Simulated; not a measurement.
# CrF4, PBE: a self-consistent calculation at fixed positions

Program: an electronic-structure code (development build), plane waves with its own PAW datasets. The system is an isolated atom, molecule or cluster in a periodic box.

## Input

Lengths are in Å, energies in eV and positions fractional. Keys for the starting density, mixing and convergence are left out.

```yaml
crystal:
  lattice:
    - [10.455371, 0.0, 0.0]
    - [0.0, 12.190812, 0.0]
    - [0.0, 0.0, 11.600121]
  atoms:
    - { symbol: Cr, position: [0.499123622, 0.501393235, 0.500466346], spin: 3 }
    - { symbol: F, position: [0.458499116, 0.343856436, 0.523767718] }
    - { symbol: F, position: [0.400931662, 0.546840814, 0.638634009] }
    - { symbol: F, position: [0.557387233, 0.656143564, 0.470306397] }
    - { symbol: F, position: [0.599068338, 0.447773988, 0.361365991] }
kpoints:
  mp_grid: { grid: [1, 1, 1], shift: [0.0, 0.0, 0.0] }
magnetization:
  spin_polarized: true
scf:
  occupations: { method: gaussian, width: 0.1455 }
hamiltonian:
  pseudopotentials: { kind: paw }
  xc: pbe
basis:
  ecutwfc: 420
```

## Result

- Free energy: -6607.8410 eV per cell, -1321.5682 eV per atom (its zero depends on the PAW datasets)
- Energy extrapolated to zero smearing: -6607.8081 eV per cell
- Valence electrons: 42
- k-points at the start of the run: 1
- Spin: collinear
- Total spin moment of the cell: about 2.0 μB

Electrons near each atom are the smooth valence density's integral over a sphere (radii in Å: Cr 1.40, F 0.96). The spheres may overlap, only waves up to 11 Å⁻¹ are summed, and the values aren't ionic charges. The spin moments are the program's own, from other spheres that don't overlap.

| Atom | Electrons | Spin moment, μB |
|---|---|---|
| Cr 1 | 12.98 | 2.04 |
| F 2 | 6.53 | -0.12 |
| F 3 | 6.54 | -0.11 |
| F 4 | 6.53 | -0.14 |
| F 5 | 6.52 | -0.15 |

Long-wave Fourier components of the smooth valence density, as its integral over the cell times exp(-iG·r), in electrons:

| h k l | d, Å | Re | Im |
|---|---|---|---|
| 0 1 0 | 12.191 | -34.1 | -0.12 |
| 0 0 1 | 11.600 | -35.8 | -0.23 |
| 1 0 0 | 10.455 | -37.5 | 0.61 |
| 0 1 1 | 8.404 | 27.2 | 0.13 |
| 0 1 -1 | 8.404 | 29.8 | 0.02 |
| 1 1 0 | 7.936 | 29.3 | -0.02 |
| 1 -1 0 | 7.936 | 31.4 | -0.52 |
| 1 0 1 | 7.766 | 39.4 | -0.40 |
| 1 0 -1 | 7.766 | 25.5 | -0.75 |
| 1 1 1 | 6.550 | -29.3 | 0.07 |
| 1 1 -1 | 6.550 | -18.6 | 0.03 |
| 1 -1 1 | 6.550 | -34.6 | 0.38 |
| 1 -1 -1 | 6.550 | -20.6 | 0.56 |
| 0 2 0 | 6.095 | 17.5 | 0.17 |

This state isn't known to be the ground state.
